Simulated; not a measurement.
# Ag2Be4, r2SCAN: a self-consistent calculation at fixed positions

Program: an electronic-structure code (development build), plane waves with its own PAW datasets. The cell is a known structure type with other elements put in, at an estimated volume, with no exact symmetry. It was generated, and needn't be a real material.

## Input

Lengths are in Å, energies in eV and positions fractional. Keys for the starting density, mixing and convergence are left out.

```yaml
crystal:
  lattice:
    - [0.0194278, 3.20556222, 3.31332376]
    - [3.13579229, 0.06002358, 3.272729]
    - [3.21865708, 3.24783225, -0.02284222]
  atoms:
    - { symbol: Ag, position: [0.06121, 0.928878, 0.020801] }
    - { symbol: Ag, position: [0.22866, 0.226607, 0.275723] }
    - { symbol: Be, position: [0.60053, 0.680999, 0.589787] }
    - { symbol: Be, position: [0.165086, 0.596489, 0.61543] }
    - { symbol: Be, position: [0.681989, 0.591155, 0.084881] }
    - { symbol: Be, position: [0.587687, 0.173959, 0.527829] }
kpoints:
  mp_grid: { grid: [5, 5, 5], shift: [0.0, 0.0, 0.0] }
magnetization:
  spin_polarized: false
scf:
  occupations: { method: fermi_dirac, width: 0.0274 }
  lower_state_search: "off"
hamiltonian:
  pseudopotentials: { kind: paw }
  xc: r2scan
basis:
  ecutwfc: 500
```

## Result

- Free energy: -15579.6467 eV per cell, -2596.6078 eV per atom (its zero depends on the PAW datasets)
- Energy extrapolated to zero smearing: -15579.6453 eV per cell
- Valence electrons: 46
- k-points at the start of the run: 63
- Spin: not polarised

Electrons near each atom are the smooth valence density's integral over a sphere (radii in Å: Ag 1.40, Be 1.31). The spheres may overlap, only waves up to 11 Å⁻¹ are summed, and the values aren't ionic charges.

| Atom | Electrons |
|---|---|
| Ag 1 | 18.36 |
| Ag 2 | 18.39 |
| Be 3 | 2.16 |
| Be 4 | 2.15 |
| Be 5 | 2.07 |
| Be 6 | 2.27 |

Long-wave Fourier components of the smooth valence density, as its integral over the cell times exp(-iG·r), in electrons:

| h k l | d, Å | Re | Im |
|---|---|---|---|
| 0 0 1 | 3.778 | 10.4 | -15.4 |
| 1 1 1 | 3.742 | 11.9 | 11.7 |
| 1 0 0 | 3.709 | 13.8 | -18.6 |
| 0 1 0 | 3.648 | 13.5 | -6.94 |
| 1 1 0 | 3.304 | 0.37 | -2.85 |
| 1 0 1 | 3.195 | -0.64 | -5.85 |
| 0 1 1 | 3.166 | -1.10 | 4.20 |
| 1 0 -1 | 2.309 | 19.2 | 0.50 |
| 2 1 1 | 2.304 | 18.5 | -1.73 |
| 0 1 -1 | 2.290 | 17.7 | 8.45 |
| 1 1 2 | 2.286 | 19.4 | -2.26 |
| 1 2 1 | 2.264 | 18.5 | 6.32 |
| 1 -1 0 | 2.214 | 15.9 | -7.14 |
| 1 1 -1 | 1.992 | 11.6 | -5.87 |

This state isn't known to be the ground state.
